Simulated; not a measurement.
# MnO6MoBa2, a composed functional: a self-consistent calculation at fixed positions

Program: an electronic-structure code (development build), plane waves with its own PAW datasets. The cell is a slab in vacuum. It was generated, and needn't be a real material.

## Input

Lengths are in Å, energies in eV and positions fractional. Keys for the starting density, mixing and convergence are left out.

```yaml
crystal:
  lattice:
    - [7.854087, 0.0, 0.0]
    - [0.141227, 5.837363, 0.0]
    - [0.0, 0.0, 18.58280589]
  atoms:
    - { symbol: Mn, position: [0.124363, 0.135272, 0.47011271] }
    - { symbol: O, position: [0.105773, 0.414635, 0.53963357] }
    - { symbol: O, position: [0.380998, 0.133611, 0.45741209] }
    - { symbol: O, position: [0.615276, 0.382478, 0.5323947] }
    - { symbol: O, position: [0.856814, 0.110005, 0.46299476] }
    - { symbol: O, position: [0.605064, 0.896092, 0.53109773] }
    - { symbol: O, position: [0.114575, 0.873022, 0.54258791] }
    - { symbol: Mo, position: [0.616854, 0.129825, 0.46206768] }
    - { symbol: Ba, position: [0.368546, 0.627286, 0.45965156] }
    - { symbol: Ba, position: [0.863663, 0.633429, 0.46458101] }
kpoints:
  mp_grid: { grid: [3, 3, 1], shift: [0.5, 0.0, 0.0] }
magnetization:
  spin_polarized: false
scf:
  occupations: { method: cold, width: 0.0903 }
  lower_state_search: "off"
hamiltonian:
  pseudopotentials: { kind: paw }
  xc:
    exchange: { pbe: { weight: 1.0, kappa: 0.733, mu: 0.1157 } }
    correlation: { pbe: { weight: 1.0, beta: 0.0833 } }
efield:
  axis: 3
  dipole_correction: true
basis:
  ecutwfc: 420
```

## Result

- Free energy: -23752.8558 eV per cell, -2375.2856 eV per atom (its zero depends on the PAW datasets)
- Energy extrapolated to zero smearing: -23752.8525 eV per cell
- Valence electrons: 85
- k-points at the start of the run: 5
- Spin: not polarised

Electrons near each atom are the smooth valence density's integral over a sphere (radii in Å: Mn 1.40, O 0.95, Mo 1.40, Ba 1.40). The spheres may overlap, only waves up to 11 Å⁻¹ are summed, and the values aren't ionic charges.

| Atom | Electrons |
|---|---|
| Mn 1 | 14.38 |
| O 2 | 5.36 |
| O 3 | 5.65 |
| O 4 | 5.49 |
| O 5 | 5.61 |
| O 6 | 5.53 |
| O 7 | 5.34 |
| Mo 8 | 13.44 |
| Ba 9 | 7.35 |
| Ba 10 | 7.37 |

Long-wave Fourier components of the smooth valence density, as its integral over the cell times exp(-iG·r), in electrons:

| h k l | d, Å | Re | Im |
|---|---|---|---|
| 0 0 1 | 18.583 | -81.4 | -7.78 |
| 0 0 2 | 9.291 | 71.5 | 14.0 |
| 1 0 0 | 7.852 | -0.11 | -0.74 |
| 1 0 1 | 7.233 | 0.45 | 2.08 |
| 1 0 -1 | 7.233 | -0.50 | -0.66 |
| 0 0 3 | 6.194 | -57.2 | -17.8 |
| 1 0 2 | 5.997 | -0.40 | -2.90 |
| 1 0 -2 | 5.997 | 1.12 | 1.74 |
| 0 1 0 | 5.837 | 14.6 | -15.2 |
| 0 1 1 | 5.569 | -17.9 | 11.3 |
| 0 1 -1 | 5.569 | -10.5 | 18.2 |
| 0 1 2 | 4.943 | 20.0 | -6.93 |
| 0 1 -2 | 4.943 | 5.89 | -20.2 |
| 1 0 3 | 4.863 | 0.01 | 2.95 |

This state isn't known to be the ground state.
